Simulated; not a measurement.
# Ag2Cd4Ga2S8, a composed functional: a self-consistent calculation at fixed positions

Program: an electronic-structure code (development build), plane waves with its own PAW datasets. The cell is strained, with displaced atoms. It was generated, and needn't be a real material.

## Input

Lengths are in Å, energies in eV and positions fractional. Keys for the starting density, mixing and convergence are left out.

```yaml
crystal:
  lattice:
    - [7.970314, -0.01204, 0.057481]
    - [-0.010265, 7.075016, -0.099583]
    - [0.046619, -0.094732, 6.579734]
  atoms:
    - { symbol: Ag, position: [0.983452, 0.346821, 0.521319] }
    - { symbol: Ag, position: [0.506469, 0.666305, 0.000975] }
    - { symbol: Cd, position: [0.247806, 0.826678, 0.51398] }
    - { symbol: Cd, position: [0.242547, 0.170392, 0.018203] }
    - { symbol: Cd, position: [0.751877, 0.813836, 0.504113] }
    - { symbol: Cd, position: [0.757701, 0.178661, 0.001865] }
    - { symbol: Ga, position: [0.502599, 0.326067, 0.519939] }
    - { symbol: Ga, position: [0.000811, 0.683271, 0.014912] }
    - { symbol: S, position: [0.279122, 0.165197, 0.399958] }
    - { symbol: S, position: [0.224696, 0.823737, 0.893338] }
    - { symbol: S, position: [0.739583, 0.150766, 0.408198] }
    - { symbol: S, position: [0.750156, 0.832327, 0.896305] }
    - { symbol: S, position: [0.997884, 0.67801, 0.362309] }
    - { symbol: S, position: [0.499339, 0.315425, 0.872767] }
    - { symbol: S, position: [0.51668, 0.642542, 0.396602] }
    - { symbol: S, position: [0.998496, 0.35287, 0.899199] }
kpoints:
  mp_grid: { grid: [3, 3, 3], shift: [0.5, 0.0, 0.0] }
magnetization:
  spin_polarized: false
scf:
  occupations: { method: fermi_dirac }
  lower_state_search: "off"
hamiltonian:
  pseudopotentials: { kind: paw }
  xc:
    exchange: { pbe: { weight: 1.0, kappa: 0.87, mu: 0.2702 } }
    correlation: lda
basis:
  ecutwfc: 420
```

## Result

- Free energy: -63895.4320 eV per cell, -3993.4645 eV per atom (its zero depends on the PAW datasets)
- Energy extrapolated to zero smearing: -63895.4319 eV per cell
- Valence electrons: 192
- k-points at the start of the run: 14
- Spin: not polarised

Electrons near each atom are the smooth valence density's integral over a sphere (radii in Å: Ag 1.40, Cd 1.40, Ga 1.40, S 1.32). The spheres may overlap, only waves up to 11 Å⁻¹ are summed, and the values aren't ionic charges.

| Atom | Electrons |
|---|---|
| Ag 1 | 18.07 |
| Ag 2 | 18.10 |
| Cd 3 | 18.77 |
| Cd 4 | 18.78 |
| Cd 5 | 18.96 |
| Cd 6 | 18.83 |
| Ga 7 | 12.16 |
| Ga 8 | 12.20 |
| S 9 | 5.45 |
| S 10 | 5.50 |
| S 11 | 5.44 |
| S 12 | 5.48 |
| S 13 | 5.55 |
| S 14 | 5.49 |
| S 15 | 5.47 |
| S 16 | 5.50 |

Long-wave Fourier components of the smooth valence density, as the integral over the cell of the density times exp(-iG·r), in electrons:

| h k l | d, Å | Re | Im |
|---|---|---|---|
| 1 0 0 | 7.970 | 1.69 | 3.56 |
| 0 1 0 | 7.073 | 3.14 | 1.84 |
| 0 0 1 | 6.577 | 0.07 | 2.52 |
| 1 -1 0 | 5.297 | -0.25 | 2.71 |
| 1 1 0 | 5.283 | 0.37 | -8.92 |
| 1 0 1 | 5.109 | -7.22 | -2.10 |
| 1 0 -1 | 5.038 | -5.71 | -1.27 |
| 0 1 -1 | 4.886 | 0.37 | -10.9 |
| 0 1 1 | 4.750 | 3.44 | -13.6 |
| 1 -1 1 | 4.189 | 5.43 | 0.39 |
| 1 1 -1 | 4.143 | 5.08 | -4.02 |
| 1 1 1 | 4.095 | 7.22 | 1.70 |
| 1 -1 -1 | 4.065 | 8.93 | 6.62 |
| 2 0 0 | 3.985 | -12.2 | 0.49 |

This state isn't known to be the ground state.
